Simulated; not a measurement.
# Sm2K2Te4, PBE: a self-consistent calculation at fixed positions

Program: an electronic-structure code (development build), plane waves with its own PAW datasets. The cell is a known structure type with other elements put in, at an estimated volume. It was generated, and needn't be a real material.

## Input

Lengths are in Å, energies in eV and positions fractional. Keys for the starting density, mixing and convergence are left out.

```yaml
crystal:
  lattice:
    - [4.63185883, 0.0, 0.0]
    - [-4.63185984, 8.02261828, 0.0]
    - [0.0, -2.67420205, 8.193805]
  atoms:
    - { symbol: Sm, position: [0.0, 0.0, 0.0], spin: 5.0 }
    - { symbol: Sm, position: [0.0, 0.5, 0.0], spin: 5.0 }
    - { symbol: K, position: [0.5, 0.0, 0.5], spin: 0.0 }
    - { symbol: K, position: [0.5, 0.5, 0.5], spin: 0.0 }
    - { symbol: Te, position: [0.26121, 0.26121, 0.78363], spin: 0.0 }
    - { symbol: Te, position: [0.26121, 0.76121, 0.78363], spin: 0.0 }
    - { symbol: Te, position: [0.73879, 0.23879, 0.21637], spin: 0.0 }
    - { symbol: Te, position: [0.73879, 0.73879, 0.21637], spin: 0.0 }
kpoints:
  mp_grid: { grid: [5, 3, 3], shift: [0.5, 0.5, 0.0] }
magnetization:
  spin_polarized: true
scf:
  occupations: { method: methfessel_paxton, width: 0.0514 }
hamiltonian:
  pseudopotentials: { kind: paw }
  xc: pbe
basis:
  ecutwfc: 420
```

## Result

- Free energy: -47494.8636 eV per cell, -5936.8579 eV per atom (its zero depends on the PAW datasets)
- Energy extrapolated to zero smearing: -47494.8640 eV per cell
- Valence electrons: 114
- k-points at the start of the run: 23 (the crystal's symmetry wasn't imposed)
- Spin: collinear
- Total spin moment of the cell: about 10.1 μB

Electrons near each atom are the smooth valence density's integral over a sphere (radii in Å: Sm 1.40, K 1.40, Te 1.40). The spheres may overlap, only waves up to 11 Å⁻¹ are summed, and the values aren't ionic charges. The spin moments are the program's own, from other spheres that don't overlap.

| Atom | Electrons | Spin moment, μB |
|---|---|---|
| Sm 1 | 13.61 | 5.44 |
| Sm 2 | 13.61 | 5.43 |
| K 3 | 7.84 | -0.01 |
| K 4 | 7.84 | -0.01 |
| Te 5 | 14.18 | -0.15 |
| Te 6 | 14.18 | -0.17 |
| Te 7 | 14.18 | -0.17 |
| Te 8 | 14.18 | -0.15 |

Long-wave Fourier components of the smooth valence density, as its integral over the cell times exp(-iG·r), in electrons:

| h k l | d, Å | Re | Im |
|---|---|---|---|
| 0 0 1 | 8.194 | 25.0 | 0.00 |
| 0 0 2 | 4.097 | -8.57 | 0.00 |
| 0 2 -1 | 3.959 | 5.87 | 0.00 |
| 1 -2 0 | 3.959 | 5.88 | 0.00 |
| 1 0 0 | 3.959 | 5.87 | 0.00 |
| 0 2 0 | 3.813 | -11.7 | 0.00 |
| 1 -2 1 | 3.813 | -11.7 | 0.00 |
| 1 0 -1 | 3.813 | -11.7 | 0.00 |
| 1 -2 -1 | 3.359 | 70.0 | 0.00 |
| 1 0 1 | 3.359 | 69.9 | 0.00 |
| 0 2 -2 | 3.359 | 69.9 | 0.00 |
| 0 2 1 | 3.108 | -5.88 | 0.00 |
| 1 -2 2 | 3.108 | -5.87 | 0.00 |
| 1 0 -2 | 3.108 | -5.87 | 0.00 |

This state isn't known to be the ground state. An open f shell has many self-consistent states, and a run often ends in a higher one.
